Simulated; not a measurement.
# Ag4Na2, a composed functional: a self-consistent calculation at fixed positions

Program: an electronic-structure code (development build), plane waves with its own PAW datasets. The cell is strained, with displaced atoms. It was generated, and needn't be a real material.

## Input

Lengths are in Å, energies in eV and positions fractional. Keys for the starting density, mixing and convergence are left out.

```yaml
crystal:
  lattice:
    - [0.120897, 3.875455, 3.823231]
    - [3.970979, 0.027666, 3.916462]
    - [3.962315, 3.960022, 0.03633]
  atoms:
    - { symbol: Ag, position: [0.598923, 0.59478, 0.668909] }
    - { symbol: Ag, position: [0.111046, 0.646607, 0.647252] }
    - { symbol: Ag, position: [0.590296, 0.638135, 0.154514] }
    - { symbol: Ag, position: [0.594644, 0.166008, 0.606237] }
    - { symbol: Na, position: [0.077966, 0.873013, 0.002823] }
    - { symbol: Na, position: [0.223298, 0.244758, 0.278715] }
kpoints:
  mp_grid: { grid: [3, 2, 2], shift: [0, 0, 0] }
magnetization:
  spin_polarized: false
scf:
  occupations: { method: fermi_dirac }
hamiltonian:
  pseudopotentials: { kind: paw }
  xc: { exchange: pbesol, correlation: pbesol, exx: { coeff: 0.331 } }
basis:
  ecutwfc: 420
```

## Result

The hybrid ran on the mesh above. Its free energy and density were then corrected to a 4×4×4 mesh, by adding the change that a PBEsol run showed between the two meshes.

- Free energy: -33165.0992 eV per cell, -5527.5165 eV per atom (its zero depends on the PAW datasets)
- Valence electrons: 94
- k-points at the start of the run: 8
- Spin: not polarised

Electrons near each atom are the smooth valence density's integral over a sphere (radii in Å: Ag 1.40, Na 1.40). The spheres may overlap, only waves up to 11 Å⁻¹ are summed, and the values aren't ionic charges.

| Atom | Electrons |
|---|---|
| Ag 1 | 18.22 |
| Ag 2 | 18.26 |
| Ag 3 | 18.23 |
| Ag 4 | 18.21 |
| Na 5 | 8.42 |
| Na 6 | 8.33 |

Long-wave Fourier components of the smooth valence density, as its integral over the cell times exp(-iG·r), in electrons:

| h k l | d, Å | Re | Im |
|---|---|---|---|
| 1 1 1 | 4.558 | -17.9 | -9.39 |
| 0 1 0 | 4.517 | -19.2 | 17.6 |
| 0 0 1 | 4.502 | -14.3 | 15.4 |
| 1 0 0 | 4.373 | -18.8 | 5.09 |
| 0 1 1 | 3.903 | -1.39 | 6.14 |
| 1 0 1 | 3.902 | 2.21 | -2.69 |
| 1 1 0 | 3.850 | 8.59 | 1.75 |
| 1 1 2 | 2.801 | 12.3 | 3.98 |
| 1 2 1 | 2.788 | 9.37 | -0.02 |
| 0 1 -1 | 2.762 | 10.4 | 14.5 |
| 1 -1 0 | 2.720 | 9.08 | -9.71 |
| 2 1 1 | 2.720 | 12.4 | 3.05 |
| 1 0 -1 | 2.696 | 11.8 | -2.07 |
| 1 2 2 | 2.389 | 17.4 | -15.4 |

This state isn't known to be the ground state.
